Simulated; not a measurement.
# TaGa3, PBE0: a self-consistent calculation at fixed positions

Program: an electronic-structure code (development build), plane waves with its own PAW datasets. The cell matches entry 1522718 of the Crystallography Open Database, at 1.033 times its volume per atom.

## Input

Lengths are in Å, energies in eV and positions fractional. Keys for the starting density, mixing and convergence are left out.

```yaml
crystal:
  lattice:
    - [0.0, 3.837305, 0.0]
    - [3.837305, 0.0, 0.0]
    - [1.918652, 1.918652, -4.399355]
  atoms:
    - { symbol: Ta, position: [0.0, 0.0, 0.0] }
    - { symbol: Ga, position: [0.75, 0.25, 0.5] }
    - { symbol: Ga, position: [0.25, 0.75, 0.5] }
    - { symbol: Ga, position: [0.5, 0.5, 0.0] }
kpoints:
  mp_grid: { grid: [3, 3, 3], shift: [0, 0, 0] }
magnetization:
  spin_polarized: false
scf:
  occupations: { method: gaussian, width: 0.1415 }
hamiltonian:
  pseudopotentials: { kind: paw }
  xc: pbe0
basis:
  ecutwfc: 420
```

## Result

The hybrid ran on the mesh above. Its free energy and density were then corrected to a 5×5×4 mesh, by adding the change that a PBE run showed between the two meshes.

- Free energy: -21281.6954 eV per cell, -5320.4238 eV per atom (its zero depends on the PAW datasets)
- Valence electrons: 52
- k-points at the start of the run: 6
- Spin: not polarised

Electrons near each atom are the smooth valence density's integral over a sphere (radii in Å: Ta 1.40, Ga 1.40). The spheres may overlap, only waves up to 11 Å⁻¹ are summed, and the values aren't ionic charges.

| Atom | Electrons |
|---|---|
| Ta 1 | 11.23 |
| Ga 2 | 12.17 |
| Ga 3 | 12.17 |
| Ga 4 | 12.25 |

Long-wave Fourier components of the smooth valence density, as its integral over the cell times exp(-iG·r), in electrons:

| h k l | d, Å | Re | Im |
|---|---|---|---|
| 0 0 1 | 4.399 | -1.55 | 0.00 |
| 0 1 0 | 3.517 | -2.06 | 0.00 |
| 0 1 1 | 3.517 | -2.05 | 0.00 |
| 1 0 0 | 3.517 | -2.06 | 0.00 |
| 1 0 1 | 3.517 | -2.05 | 0.00 |
| 1 1 1 | 2.713 | -2.85 | 0.00 |
| 1 -1 0 | 2.713 | -2.85 | 0.00 |
| 0 1 2 | 2.330 | -3.37 | 0.00 |
| 0 1 -1 | 2.330 | -3.37 | 0.00 |
| 1 0 2 | 2.330 | -3.37 | 0.00 |
| 1 0 -1 | 2.330 | -3.37 | 0.00 |
| 1 1 0 | 2.309 | 27.6 | 0.00 |
| 1 1 2 | 2.309 | 27.6 | 0.00 |
| 1 -1 1 | 2.309 | 27.6 | 0.00 |

This state isn't known to be the ground state.
